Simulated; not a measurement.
# Ba4Ir4In16, a composed functional: a self-consistent calculation at fixed positions

Program: an electronic-structure code (development build), plane waves with its own PAW datasets. The cell is strained, with displaced atoms. It was generated, and needn't be a real material.

## Input

Lengths are in Å, energies in eV and positions fractional. Keys for the starting density, mixing and convergence are left out.

```yaml
crystal:
  lattice:
    - [8.788225, 4.486722, 0.00015]
    - [-0.005394, 8.984049, -0.077208]
    - [0.035455, -0.069434, 8.055809]
  atoms:
    - { symbol: Ba, position: [0.251541, 0.370502, 0.614635] }
    - { symbol: Ba, position: [0.252971, 0.876711, 0.608834] }
    - { symbol: Ba, position: [0.753727, 0.122616, 0.404738] }
    - { symbol: Ba, position: [0.742114, 0.629477, 0.393847] }
    - { symbol: Ir, position: [0.249504, 0.374265, 0.184357] }
    - { symbol: Ir, position: [0.237489, 0.877597, 0.185447] }
    - { symbol: Ir, position: [0.751988, 0.122832, 0.816289] }
    - { symbol: Ir, position: [0.752693, 0.621007, 0.820601] }
    - { symbol: In, position: [0.066263, 0.210845, 0.297517] }
    - { symbol: In, position: [0.071123, 0.714967, 0.289907] }
    - { symbol: In, position: [0.4315, 0.027199, 0.298276] }
    - { symbol: In, position: [0.42156, 0.536435, 0.298322] }
    - { symbol: In, position: [0.568828, 0.464414, 0.697187] }
    - { symbol: In, position: [0.568093, 0.970025, 0.700078] }
    - { symbol: In, position: [0.931629, 0.284156, 0.69755] }
    - { symbol: In, position: [0.934003, 0.783295, 0.698705] }
    - { symbol: In, position: [0.244949, 0.127142, 0.940942] }
    - { symbol: In, position: [0.245932, 0.628373, 0.952142] }
    - { symbol: In, position: [0.745004, 0.37484, 0.05318] }
    - { symbol: In, position: [0.749235, 0.874911, 0.061844] }
    - { symbol: In, position: [0.004532, 0.002277, 0.001497] }
    - { symbol: In, position: [0.000823, 0.502973, 0.998119] }
    - { symbol: In, position: [0.502429, 0.243417, 0.001011] }
    - { symbol: In, position: [0.504769, 0.749928, 0.003346] }
kpoints:
  mp_grid: { grid: [2, 3, 3], shift: [0.0, 0.5, 0.0] }
magnetization:
  spin_polarized: false
scf:
  occupations: { method: fermi_dirac }
  lower_state_search: "off"
hamiltonian:
  pseudopotentials: { kind: paw }
  xc: { exchange: { b88: 0.45, rpbe: 0.55 }, correlation: pbe }
basis:
  ecutwfc: 420
```

## Result

- Free energy: -161491.9700 eV per cell, -6728.8321 eV per atom (its zero depends on the PAW datasets)
- Energy extrapolated to zero smearing: -161491.8278 eV per cell
- Valence electrons: 316
- k-points at the start of the run: 10
- Spin: not polarised

Electrons near each atom are the smooth valence density's integral over a sphere (radii in Å: Ba 1.40, Ir 1.40, In 1.40). The spheres may overlap, only waves up to 11 Å⁻¹ are summed, and the values aren't ionic charges.

| Atom | Electrons |
|---|---|
| Ba 1 | 7.39 |
| Ba 2 | 7.39 |
| Ba 3 | 7.40 |
| Ba 4 | 7.39 |
| Ir 5 | 15.90 |
| Ir 6 | 15.96 |
| Ir 7 | 15.91 |
| Ir 8 | 15.91 |
| In 9 | 11.44 |
| In 10 | 11.47 |
| In 11 | 11.42 |
| In 12 | 11.44 |
| In 13 | 11.42 |
| In 14 | 11.43 |
| In 15 | 11.43 |
| In 16 | 11.42 |
| In 17 | 11.47 |
| In 18 | 11.48 |
| In 19 | 11.46 |
| In 20 | 11.46 |
| In 21 | 11.59 |
| In 22 | 11.56 |
| In 23 | 11.55 |
| In 24 | 11.53 |

Long-wave Fourier components of the smooth valence density, as its integral over the cell times exp(-iG·r), in electrons:

| h k l | d, Å | Re | Im |
|---|---|---|---|
| 1 0 0 | 8.791 | 1.97 | -0.71 |
| 0 0 1 | 8.055 | 62.8 | -0.71 |
| 0 1 0 | 8.003 | 1.60 | 0.13 |
| 1 1 0 | 7.996 | 1.06 | 0.28 |
| 1 0 1 | 5.965 | -55.1 | -0.91 |
| 1 0 -1 | 5.913 | 58.1 | -0.02 |
| 0 1 -1 | 5.733 | -3.66 | 1.20 |
| 1 1 -1 | 5.707 | -1.30 | 1.98 |
| 1 1 1 | 5.643 | 0.01 | -0.64 |
| 0 1 1 | 5.623 | 2.07 | 0.31 |
| 1 -1 0 | 4.911 | 0.18 | -0.57 |
| 2 1 0 | 4.906 | 2.98 | -1.75 |
| 1 2 0 | 4.492 | -2.69 | -0.94 |
| 2 0 0 | 4.395 | -25.2 | -4.21 |

This state isn't known to be the ground state.
